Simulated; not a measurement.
# KCu4O6, PBE +U: a self-consistent calculation at fixed positions

Program: an electronic-structure code (development build), plane waves with its own PAW datasets. The cell is a known structure type with other elements put in, at an estimated volume. It was generated, and needn't be a real material.

## Input

Lengths are in Å, energies in eV and positions fractional. Keys for the starting density, mixing and convergence are left out.

```yaml
crystal:
  lattice:
    - [4.03906322, 0.0, 0.0]
    - [0.0, 4.03906322, 0.0]
    - [0.0, 0.0, 8.05549091]
  atoms:
    - { symbol: K, position: [0.0, 0.0, 0.0] }
    - { symbol: Cu, position: [0.0, 0.5, 0.5], spin: 1.0 }
    - { symbol: Cu, position: [0.5, 0.0, 0.5], spin: 1.0 }
    - { symbol: Cu, position: [0.5, 0.5, 0.2418], spin: -1.0 }
    - { symbol: Cu, position: [0.5, 0.5, 0.7582], spin: -1.0 }
    - { symbol: O, position: [0.5, 0.5, 0.0] }
    - { symbol: O, position: [0.5, 0.0, 0.247] }
    - { symbol: O, position: [0.0, 0.5, 0.247] }
    - { symbol: O, position: [0.5, 0.0, 0.753] }
    - { symbol: O, position: [0.0, 0.5, 0.753] }
    - { symbol: O, position: [0.0, 0.0, 0.5] }
kpoints:
  mp_grid: { grid: [5, 5, 3], shift: [0.5, 0.5, 0.5] }
magnetization:
  spin_polarized: true
scf:
  occupations: { method: cold, width: 0.0391 }
hamiltonian:
  pseudopotentials: { kind: paw }
  xc: pbe
  hubbard: { projectors: atomic, sites: [{ species: Cu, l: d, u_eff: 5.68 }] }
basis:
  ecutwfc: 420
```

## Result

- Free energy: -31427.2544 eV per cell, -2857.0231 eV per atom (its zero depends on the PAW datasets)
- Energy extrapolated to zero smearing: -31427.2541 eV per cell
- Valence electrons: 121
- k-points at the start of the run: 12
- Spin: collinear
- Total spin moment of the cell: about -1.8 μB

Electrons near each atom are the smooth valence density's integral over a sphere (radii in Å: K 1.40, Cu 1.40, O 0.95). The spheres may overlap, only waves up to 11 Å⁻¹ are summed, and the values aren't ionic charges. The spin moments are the program's own, from other spheres that don't overlap.

| Atom | Electrons | Spin moment, μB |
|---|---|---|
| K 1 | 7.86 | 0.00 |
| Cu 2 | 18.63 | 0.00 |
| Cu 3 | 18.63 | 0.00 |
| Cu 4 | 18.85 | -0.08 |
| Cu 5 | 18.85 | -0.08 |
| O 6 | 5.47 | -0.45 |
| O 7 | 5.47 | -0.24 |
| O 8 | 5.47 | -0.24 |
| O 9 | 5.47 | -0.24 |
| O 10 | 5.47 | -0.24 |
| O 11 | 5.52 | -0.09 |

Long-wave Fourier components of the smooth valence density, as its integral over the cell times exp(-iG·r), in electrons:

| h k l | d, Å | Re | Im |
|---|---|---|---|
| 0 0 1 | 8.056 | -25.7 | 0.00 |
| 0 1 0 | 4.039 | -25.6 | 0.00 |
| 1 0 0 | 4.039 | -25.6 | 0.00 |
| 0 0 2 | 4.028 | -3.72 | 0.00 |
| 0 1 1 | 3.611 | -5.47 | 0.00 |
| 0 1 -1 | 3.611 | -5.47 | 0.00 |
| 1 0 1 | 3.611 | -5.47 | 0.00 |
| 1 0 -1 | 3.611 | -5.47 | 0.00 |
| 1 1 0 | 2.856 | -3.63 | 0.00 |
| 1 -1 0 | 2.856 | -3.63 | 0.00 |
| 0 1 2 | 2.852 | 32.8 | 0.00 |
| 0 1 -2 | 2.852 | 32.8 | 0.00 |
| 1 0 2 | 2.852 | 32.8 | 0.00 |
| 1 0 -2 | 2.852 | 32.8 | 0.00 |

This state isn't known to be the ground state.
